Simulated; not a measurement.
# Ru3U, PBE: a self-consistent calculation at fixed positions

Program: an electronic-structure code (development build), plane waves with its own PAW datasets. The cell matches entry 1538274 of the Crystallography Open Database, at 1.045 times its volume per atom.

## Input

Lengths are in Å, energies in eV and positions fractional. Keys for the starting density, mixing and convergence are left out.

```yaml
crystal:
  lattice:
    - [4.04746458, 0.0, 0.0]
    - [0.0, 4.04746458, 0.0]
    - [0.0, 0.0, 4.04746458]
  atoms:
    - { symbol: Ru, position: [0.0, 0.5, 0.5] }
    - { symbol: Ru, position: [0.5, 0.0, 0.5] }
    - { symbol: Ru, position: [0.5, 0.5, 0.0] }
    - { symbol: U, position: [0.0, 0.0, 0.0] }
kpoints:
  mp_grid: { grid: [5, 5, 5], shift: [0.0, 0.0, 0.0] }
magnetization:
  spin_polarized: false
scf:
  occupations: { method: tetrahedron }
hamiltonian:
  pseudopotentials: { kind: paw }
  xc: pbe
basis:
  ecutwfc: 420
```

## Result

- Free energy: -31727.7341 eV per cell, -7931.9335 eV per atom (its zero depends on the PAW datasets)
- Valence electrons: 62
- k-points at the start of the run: 10
- Spin: not polarised

Electrons near each atom are the smooth valence density's integral over a sphere (radii in Å: Ru 1.40, U 1.40). The spheres may overlap, only waves up to 11 Å⁻¹ are summed, and the values aren't ionic charges.

| Atom | Electrons |
|---|---|
| Ru 1 | 15.25 |
| Ru 2 | 15.25 |
| Ru 3 | 15.25 |
| U 4 | 11.20 |

Long-wave Fourier components of the smooth valence density, as the integral over the cell of the density times exp(-iG·r), in electrons:

| h k l | d, Å | Re | Im |
|---|---|---|---|
| 0 0 1 | 4.048 | -3.85 | 0.00 |
| 0 1 0 | 4.048 | -3.85 | 0.00 |
| 1 0 0 | 4.048 | -3.85 | 0.00 |
| 0 1 1 | 2.862 | -4.26 | 0.00 |
| 0 1 -1 | 2.862 | -4.26 | 0.00 |
| 1 0 1 | 2.862 | -4.26 | 0.00 |
| 1 0 -1 | 2.862 | -4.26 | 0.00 |
| 1 1 0 | 2.862 | -4.26 | 0.00 |
| 1 -1 0 | 2.862 | -4.26 | 0.00 |
| 1 1 1 | 2.337 | 24.9 | 0.00 |
| 1 1 -1 | 2.337 | 24.9 | 0.00 |
| 1 -1 1 | 2.337 | 24.9 | 0.00 |
| 1 -1 -1 | 2.337 | 24.9 | 0.00 |
| 0 0 2 | 2.024 | 19.5 | 0.00 |

This state isn't known to be the ground state.
